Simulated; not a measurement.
# NH3, PBE: a self-consistent calculation at fixed positions

Program: an electronic-structure code (development build), plane waves with its own PAW datasets. The system is an isolated atom, molecule or cluster in a periodic box.

## Input

Lengths are in Å, energies in eV and positions fractional. Keys for the starting density, mixing and convergence are left out.

```yaml
crystal:
  lattice:
    - [11.89155, 0.0, 0.0]
    - [0.0, 12.654022, 0.0]
    - [0.0, 0.0, 12.363882]
  atoms:
    - { symbol: "N", position: [0.528141984, 0.513129906, 0.479289062] }
    - { symbol: H, position: [0.463797365, 0.56414889, 0.446079093] }
    - { symbol: H, position: [0.494999333, 0.43585111, 0.47494235] }
    - { symbol: H, position: [0.536202635, 0.535323985, 0.553920907] }
kpoints:
  mp_grid: { grid: [1, 1, 1], shift: [0.0, 0.0, 0.0] }
magnetization:
  spin_polarized: false
scf:
  occupations: { method: fermi_dirac }
  lower_state_search: "off"
hamiltonian:
  pseudopotentials: { kind: paw }
  xc: pbe
basis:
  ecutwfc: 420
```

## Result

- Free energy: -432.4725 eV per cell, -108.1181 eV per atom (its zero depends on the PAW datasets)
- Energy extrapolated to zero smearing: -432.4725 eV per cell
- Valence electrons: 8
- k-points at the start of the run: 1
- Spin: not polarised

Electrons near each atom are the smooth valence density's integral over a sphere (radii in Å: N 1.02, H 0.66). The spheres may overlap, only waves up to 11 Å⁻¹ are summed, and the values aren't ionic charges.

| Atom | Electrons |
|---|---|
| N 1 | 5.38 |
| H 2 | 0.85 |
| H 3 | 0.89 |
| H 4 | 1.06 |

Long-wave Fourier components of the smooth valence density, as its integral over the cell times exp(-iG·r), in electrons:

| h k l | d, Å | Re | Im |
|---|---|---|---|
| 0 1 0 | 12.654 | -7.64 | 0.62 |
| 0 0 1 | 12.364 | -7.64 | -0.85 |
| 1 0 0 | 11.892 | -7.61 | 0.95 |
| 0 1 1 | 8.843 | 7.36 | 0.22 |
| 0 1 -1 | 8.843 | 7.24 | -1.39 |
| 1 1 0 | 8.666 | 7.21 | -1.52 |
| 1 -1 0 | 8.666 | 7.34 | -0.35 |
| 1 0 1 | 8.571 | 7.32 | -0.11 |
| 1 0 -1 | 8.571 | 7.22 | -1.72 |
| 1 1 1 | 7.096 | -7.00 | 0.66 |
| 1 1 -1 | 7.096 | -6.78 | 2.22 |
| 1 -1 1 | 7.096 | -7.00 | -0.40 |
| 1 -1 -1 | 7.096 | -7.02 | 1.09 |
| 0 2 0 | 6.327 | 6.67 | -1.14 |

This state isn't known to be the ground state.
